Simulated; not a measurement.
# SnNW3, LDA with spin-orbit coupling: a self-consistent calculation at fixed positions

Program: an electronic-structure code (development build), plane waves with its own PAW datasets. The cell is a known structure type with other elements put in, then strained and with its atoms displaced. It was generated, and needn't be a real material.

## Input

Lengths are in Å, energies in eV and positions fractional. Keys for the starting density, mixing and convergence are left out.

```yaml
crystal:
  lattice:
    - [4.299495, 0.140237, -0.013583]
    - [0.140237, 3.930964, -0.072856]
    - [-0.013583, -0.072856, 4.206162]
  atoms:
    - { symbol: Sn, position: [0.985347, 0.021044, 0.01364] }
    - { symbol: "N", position: [0.49105, 0.494094, 0.51821] }
    - { symbol: W, position: [0.50057, 0.501607, 0.00077] }
    - { symbol: W, position: [0.012475, 0.50379, 0.482553] }
    - { symbol: W, position: [0.491426, 0.994829, 0.510477] }
kpoints:
  mp_grid: { grid: [4, 5, 4], shift: [0.5, 0.0, 0.5] }
magnetization:
  noncollinear: true
  spin_orbit: true
scf:
  occupations: { method: fermi_dirac }
hamiltonian:
  pseudopotentials: { kind: paw_fr }
  xc: lda
basis:
  ecutwfc: 420
```

## Result

- Free energy: -36714.7797 eV per cell, -7342.9559 eV per atom (its zero depends on the PAW datasets)
- Energy extrapolated to zero smearing: -36714.7311 eV per cell
- Valence electrons: 61
- k-points at the start of the run: 40
- Spin: spinor wavefunctions, with every site's spin moment under 0.01 μB

Electrons near each atom are the smooth valence density's integral over a sphere (radii in Å: Sn 1.40, N 1.02, W 1.40). The spheres may overlap, only waves up to 11 Å⁻¹ are summed, and the values aren't ionic charges.

| Atom | Electrons |
|---|---|
| Sn 1 | 12.65 |
| N 2 | 5.40 |
| W 3 | 12.80 |
| W 4 | 12.75 |
| W 5 | 13.05 |

Long-wave Fourier components of the smooth valence density, as its integral over the cell times exp(-iG·r), in electrons:

| h k l | d, Å | Re | Im |
|---|---|---|---|
| 1 0 0 | 4.292 | -3.67 | -0.58 |
| 0 0 1 | 4.204 | -3.49 | -0.92 |
| 0 1 0 | 3.922 | -3.45 | -0.83 |
| 1 0 -1 | 3.010 | 3.98 | 4.36 |
| 1 1 0 | 2.999 | 4.11 | 0.00 |
| 1 0 1 | 2.997 | 4.09 | -0.40 |
| 0 1 -1 | 2.920 | 3.96 | -1.53 |
| 0 1 1 | 2.818 | 3.78 | -0.98 |
| 1 -1 0 | 2.802 | 3.81 | 2.06 |
| 1 1 -1 | 2.477 | 20.9 | -0.69 |
| 1 1 1 | 2.407 | 20.1 | -0.70 |
| 1 -1 1 | 2.356 | 19.4 | 1.21 |
| 1 -1 -1 | 2.308 | 18.4 | 1.21 |
| 2 0 0 | 2.146 | 21.4 | 1.02 |

This state isn't known to be the ground state.
